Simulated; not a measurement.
# Li8F8, r2SCAN: a self-consistent calculation at fixed positions

Program: an electronic-structure code (development build), plane waves with its own PAW datasets. The cell is a known structure type with other elements put in, at an estimated volume, with no exact symmetry. It was generated, and needn't be a real material.

## Input

Lengths are in Å, energies in eV and positions fractional. Keys for the starting density, mixing and convergence are left out.

```yaml
crystal:
  lattice:
    - [5.13942707, 0.01150351, -0.00734348]
    - [0.01018, 4.53384391, 0.00372287]
    - [0.67300598, 0.00834814, 8.38722005]
  atoms:
    - { symbol: Li, position: [0.881743, 0.393597, 0.346379] }
    - { symbol: Li, position: [0.593669, 0.90116, 0.184083] }
    - { symbol: Li, position: [0.111492, 0.645602, 0.647766] }
    - { symbol: Li, position: [0.392155, 0.118049, 0.837405] }
    - { symbol: Li, position: [0.180895, 0.652618, 0.031183] }
    - { symbol: Li, position: [0.328943, 0.122166, 0.495835] }
    - { symbol: Li, position: [0.801147, 0.367046, 0.966837] }
    - { symbol: Li, position: [0.69301, 0.856424, 0.520574] }
    - { symbol: F, position: [0.064019, 0.867443, 0.285087] }
    - { symbol: F, position: [0.442035, 0.364839, 0.216176] }
    - { symbol: F, position: [0.966683, 0.07673, 0.701073] }
    - { symbol: F, position: [0.538356, 0.561143, 0.787001] }
    - { symbol: F, position: [0.19776, 0.160316, 0.112453] }
    - { symbol: F, position: [0.302718, 0.651424, 0.392147] }
    - { symbol: F, position: [0.815914, 0.843592, 0.867298] }
    - { symbol: F, position: [0.700462, 0.321045, 0.622218] }
kpoints:
  mp_grid: { grid: [4, 4, 2], shift: [0.5, 0.0, 0.5] }
magnetization:
  spin_polarized: false
scf:
  occupations: { method: fermi_dirac }
  lower_state_search: "off"
hamiltonian:
  pseudopotentials: { kind: paw }
  xc: r2scan
basis:
  ecutwfc: 500
```

## Result

- Free energy: -8121.7295 eV per cell, -507.6081 eV per atom (its zero depends on the PAW datasets)
- Energy extrapolated to zero smearing: -8121.7295 eV per cell
- Valence electrons: 80
- k-points at the start of the run: 16
- Spin: not polarised

Electrons near each atom are the smooth valence density's integral over a sphere (radii in Å: Li 1.40, F 0.96). The spheres may overlap, only waves up to 11 Å⁻¹ are summed, and the values aren't ionic charges.

| Atom | Electrons |
|---|---|
| Li 1 | 2.33 |
| Li 2 | 2.35 |
| Li 3 | 2.49 |
| Li 4 | 2.41 |
| Li 5 | 2.37 |
| Li 6 | 2.40 |
| Li 7 | 2.37 |
| Li 8 | 2.39 |
| F 9 | 6.69 |
| F 10 | 6.70 |
| F 11 | 6.71 |
| F 12 | 6.70 |
| F 13 | 6.70 |
| F 14 | 6.70 |
| F 15 | 6.70 |
| F 16 | 6.70 |

Long-wave Fourier components of the smooth valence density, as its integral over the cell times exp(-iG·r), in electrons:

| h k l | d, Å | Re | Im |
|---|---|---|---|
| 0 0 1 | 8.388 | -1.70 | 1.02 |
| 1 0 0 | 5.123 | 0.12 | -2.06 |
| 0 1 0 | 4.534 | 0.85 | -0.78 |
| 1 0 1 | 4.534 | -20.0 | 0.08 |
| 1 0 -1 | 4.227 | 20.4 | -1.16 |
| 0 0 2 | 4.194 | -16.0 | -0.91 |
| 0 1 1 | 3.991 | 3.34 | -0.97 |
| 0 1 -1 | 3.986 | 2.30 | -2.01 |
| 1 1 0 | 3.403 | 17.1 | 4.35 |
| 1 -1 0 | 3.388 | 14.9 | -4.70 |
| 1 0 2 | 3.378 | -0.37 | -2.00 |
| 1 1 1 | 3.213 | -6.09 | 2.93 |
| 1 -1 1 | 3.198 | 6.39 | 1.69 |
| 1 0 -2 | 3.127 | 1.75 | 0.32 |

This state isn't known to be the ground state.
